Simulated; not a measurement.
# B3N6LiSr4, PBE: a self-consistent calculation at fixed positions

Program: an electronic-structure code (development build), plane waves with its own PAW datasets. The cell is disordered. It was generated, and needn't be a real material.

## Input

Lengths are in Å, energies in eV and positions fractional. Keys for the starting density, mixing and convergence are left out.

```yaml
crystal:
  lattice:
    - [5.749447, -0.536925, -0.11503]
    - [-1.371098, 6.32555, -1.098323]
    - [1.372632, 0.781166, 5.807352]
  atoms:
    - { symbol: B, position: [0.986105, 0.936085, 0.779845] }
    - { symbol: B, position: [0.328311, 0.279327, 0.895308] }
    - { symbol: B, position: [0.841625, 0.695212, 0.422591] }
    - { symbol: "N", position: [0.407623, 0.059668, 0.637704] }
    - { symbol: "N", position: [0.202997, 0.013495, 0.035992] }
    - { symbol: "N", position: [0.673364, 0.485165, 0.629807] }
    - { symbol: "N", position: [0.916582, 0.676932, 0.106116] }
    - { symbol: "N", position: [0.064055, 0.483626, 0.159943] }
    - { symbol: "N", position: [0.177472, 0.192607, 0.633904] }
    - { symbol: Li, position: [0.395627, 0.858918, 0.236436] }
    - { symbol: Sr, position: [0.290113, 0.683062, 0.793444] }
    - { symbol: Sr, position: [0.432746, 0.434665, 0.305019] }
    - { symbol: Sr, position: [0.792705, 0.259887, 0.885499] }
    - { symbol: Sr, position: [0.872025, 0.091745, 0.355452] }
kpoints:
  mp_grid: { grid: [4, 3, 3], shift: [0.5, 0.5, 0.5] }
magnetization:
  spin_polarized: false
scf:
  occupations: { method: fermi_dirac }
  lower_state_search: "off"
hamiltonian:
  pseudopotentials: { kind: paw }
  xc: pbe
basis:
  ecutwfc: 420
```

## Result

- Free energy: -17141.8271 eV per cell, -1224.4162 eV per atom (its zero depends on the PAW datasets)
- Energy extrapolated to zero smearing: -17141.7249 eV per cell
- Valence electrons: 82
- k-points at the start of the run: 18
- Spin: not polarised

Electrons near each atom are the smooth valence density's integral over a sphere (radii in Å: B 1.15, N 1.02, Li 1.40, Sr 1.40). The spheres may overlap, only waves up to 11 Å⁻¹ are summed, and the values aren't ionic charges.

| Atom | Electrons |
|---|---|
| B 1 | 2.29 |
| B 2 | 2.46 |
| B 3 | 2.43 |
| N 4 | 4.51 |
| N 5 | 4.58 |
| N 6 | 4.56 |
| N 7 | 4.53 |
| N 8 | 4.60 |
| N 9 | 4.71 |
| Li 10 | 2.60 |
| Sr 11 | 8.16 |
| Sr 12 | 8.21 |
| Sr 13 | 8.22 |
| Sr 14 | 8.16 |

Long-wave Fourier components of the smooth valence density, as its integral over the cell times exp(-iG·r), in electrons:

| h k l | d, Å | Re | Im |
|---|---|---|---|
| 0 1 0 | 6.272 | -2.61 | -8.55 |
| 0 0 1 | 5.899 | 2.36 | 1.97 |
| 1 0 0 | 5.430 | 4.50 | -5.29 |
| 1 -1 0 | 4.843 | 0.88 | -3.26 |
| 1 0 1 | 4.410 | 11.2 | -8.24 |
| 0 1 -1 | 4.359 | -4.26 | -0.54 |
| 0 1 1 | 4.238 | 0.48 | 6.67 |
| 1 -1 1 | 4.130 | -6.32 | -8.68 |
| 1 0 -1 | 3.680 | 3.38 | 0.83 |
| 1 1 0 | 3.627 | 8.51 | -2.57 |
| 1 -1 -1 | 3.448 | -13.3 | 3.21 |
| 1 1 1 | 3.243 | 8.08 | 4.15 |
| 0 2 0 | 3.136 | 3.82 | -7.65 |
| 1 -2 0 | 3.128 | -3.63 | 4.90 |

This state isn't known to be the ground state.
